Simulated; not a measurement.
# BMg2, a composed functional: a self-consistent calculation at fixed positions

Program: an electronic-structure code (development build), plane waves with its own PAW datasets. The cell is a known structure type with other elements put in, then strained and with its atoms displaced. It was generated, and needn't be a real material.

## Input

Lengths are in Å, energies in eV and positions fractional. Keys for the starting density, mixing and convergence are left out.

```yaml
crystal:
  lattice:
    - [-0.004281, 2.885759, 2.949719]
    - [2.975034, -0.014169, 2.959607]
    - [2.963488, 2.884102, -0.002623]
  atoms:
    - { symbol: B, position: [0.018047, 0.079433, 0.961817] }
    - { symbol: Mg, position: [0.253565, 0.299981, 0.231097] }
    - { symbol: Mg, position: [0.712866, 0.821271, 0.698011] }
kpoints:
  mp_grid: { grid: [5, 5, 5], shift: [0.0, 0.5, 0.5] }
magnetization:
  spin_polarized: false
scf:
  occupations: { method: fermi_dirac }
  lower_state_search: "off"
hamiltonian:
  pseudopotentials: { kind: paw }
  xc: { exchange: { rpbe: 0.14, slater: 0.86 }, correlation: lyp }
basis:
  ecutwfc: 420
```

## Result

- Free energy: -3936.6344 eV per cell, -1312.2115 eV per atom (its zero depends on the PAW datasets)
- Energy extrapolated to zero smearing: -3936.6075 eV per cell
- Valence electrons: 23
- k-points at the start of the run: 63
- Spin: not polarised

Electrons near each atom are the smooth valence density's integral over a sphere (radii in Å: B 1.15, Mg 1.40). The spheres may overlap, only waves up to 11 Å⁻¹ are summed, and the values aren't ionic charges.

| Atom | Electrons |
|---|---|
| B 1 | 2.48 |
| Mg 2 | 9.08 |
| Mg 3 | 9.10 |

Long-wave Fourier components of the smooth valence density, as its integral over the cell times exp(-iG·r), in electrons:

| h k l | d, Å | Re | Im |
|---|---|---|---|
| 0 1 0 | 3.408 | 2.43 | -1.20 |
| 1 0 0 | 3.392 | -0.24 | -0.41 |
| 0 0 1 | 3.390 | 0.11 | 0.06 |
| 1 1 1 | 3.386 | 4.04 | -0.77 |
| 0 1 1 | 2.971 | -12.6 | 1.87 |
| 1 1 0 | 2.956 | -12.4 | 3.04 |
| 1 0 1 | 2.892 | -11.6 | -4.22 |
| 1 2 1 | 2.098 | 11.0 | -5.34 |
| 1 0 -1 | 2.093 | 12.1 | -1.53 |
| 1 -1 0 | 2.078 | 10.6 | 5.54 |
| 0 1 -1 | 2.072 | 9.85 | -6.87 |
| 1 1 2 | 2.067 | 11.6 | 1.86 |
| 2 1 1 | 2.063 | 11.6 | 0.38 |
| 0 2 1 | 1.791 | -0.16 | 0.04 |

This state isn't known to be the ground state.
